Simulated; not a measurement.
# Cu2Cr4S8, LDA +U: a self-consistent calculation at fixed positions

Program: an electronic-structure code (development build), plane waves with its own PAW datasets. The cell is a known structure type with other elements put in, then strained and with its atoms displaced. It was generated, and needn't be a real material. It carries a charge of +1 e.

## Input

Lengths are in Å, energies in eV and positions fractional. Keys for the starting density, mixing and convergence are left out.

```yaml
crystal:
  lattice:
    - [-3.76996, 3.695041, 4.82736]
    - [3.764117, -3.554338, 4.713829]
    - [3.793804, 3.578182, -4.718355]
  atoms:
    - { symbol: Cu, position: [0.121543, 0.87897, 0.24719] }
    - { symbol: Cu, position: [0.873208, 0.125956, 0.747075] }
    - { symbol: Cr, position: [0.001294, 0.495457, 0.49929] }
    - { symbol: Cr, position: [0.503745, 0.505299, 0.507393] }
    - { symbol: Cr, position: [0.509354, 0.49738, 0.004035] }
    - { symbol: Cr, position: [0.499646, 0.992505, 0.999634] }
    - { symbol: S, position: [0.706399, 0.247265, 0.463654] }
    - { symbol: S, position: [0.24865, 0.285449, 0.534507] }
    - { symbol: S, position: [0.284224, 0.250429, 0.033399] }
    - { symbol: S, position: [0.252943, 0.712043, 0.973458] }
    - { symbol: S, position: [0.283433, 0.758132, 0.538724] }
    - { symbol: S, position: [0.748841, 0.281694, 0.031787] }
    - { symbol: S, position: [0.713502, 0.748854, 0.954378] }
    - { symbol: S, position: [0.747717, 0.71461, 0.459032] }
kpoints:
  mp_grid: { grid: [3, 3, 4], shift: [0.5, 0.5, 0.5] }
magnetization:
  spin_polarized: false
scf:
  occupations: { method: fermi_dirac }
  lower_state_search: "off"
hamiltonian:
  pseudopotentials: { kind: paw }
  xc: lda
  hubbard:
    projectors: all-electron-ortho-atomic
    sites:
      - { species: Cr, l: d, u_eff: 2.98 }
      - { species: Cu, l: d, u_eff: 4.23 }
total_charge: 1
basis:
  ecutwfc: 420
```

## Result

- Free energy: -33355.8072 eV per cell, -2382.5577 eV per atom (its zero depends on the PAW datasets)
- Energy extrapolated to zero smearing: -33355.6058 eV per cell
- Valence electrons: 141
- k-points at the start of the run: 18
- Spin: not polarised

Electrons near each atom are the smooth valence density's integral over a sphere (radii in Å: Cu 1.40, Cr 1.40, S 1.32). The spheres may overlap, only waves up to 11 Å⁻¹ are summed, and the values aren't ionic charges.

| Atom | Electrons |
|---|---|
| Cu 1 | 18.41 |
| Cu 2 | 18.41 |
| Cr 3 | 13.26 |
| Cr 4 | 13.30 |
| Cr 5 | 13.34 |
| Cr 6 | 13.29 |
| S 7 | 5.25 |
| S 8 | 5.26 |
| S 9 | 5.22 |
| S 10 | 5.22 |
| S 11 | 5.24 |
| S 12 | 5.26 |
| S 13 | 5.29 |
| S 14 | 5.25 |

Eigenvalues of the Hubbard occupation matrices (for one spin):

- Cu 1 3d: 0.96 0.98 0.98 0.99 0.99
- Cu 2 3d: 0.96 0.98 0.98 0.99 0.99
- Cr 3 3d: 0.20 0.30 0.47 0.57 0.88
- Cr 4 3d: 0.18 0.30 0.48 0.56 0.91
- Cr 5 3d: 0.26 0.27 0.51 0.53 0.86
- Cr 6 3d: 0.19 0.29 0.48 0.55 0.91

Long-wave Fourier components of the smooth valence density, as the integral over the cell of the density times exp(-iG·r), in electrons:

| h k l | d, Å | Re | Im |
|---|---|---|---|
| 1 0 -1 | 5.928 | -3.77 | 0.80 |
| 0 1 0 | 5.920 | -3.54 | 0.00 |
| 1 0 0 | 5.867 | -4.24 | 1.20 |
| 0 1 -1 | 5.701 | 3.65 | 1.19 |
| 0 0 1 | 5.257 | 0.06 | 0.31 |
| 1 -1 0 | 5.223 | 0.50 | 0.14 |
| 1 1 -1 | 4.769 | 0.09 | -0.20 |
| 1 -1 -1 | 3.779 | 33.1 | -0.34 |
| 1 -1 1 | 3.635 | -32.8 | -1.55 |
| 1 1 0 | 3.569 | 31.2 | -1.67 |
| 2 0 -1 | 3.562 | 31.1 | 0.36 |
| 1 1 -2 | 3.497 | -30.8 | 2.08 |
| 0 2 -1 | 3.483 | -30.9 | 2.29 |
| 0 1 1 | 3.183 | 37.4 | 0.19 |

This state isn't known to be the ground state. Spin polarisation was switched off, and a magnetic state may lie much lower.
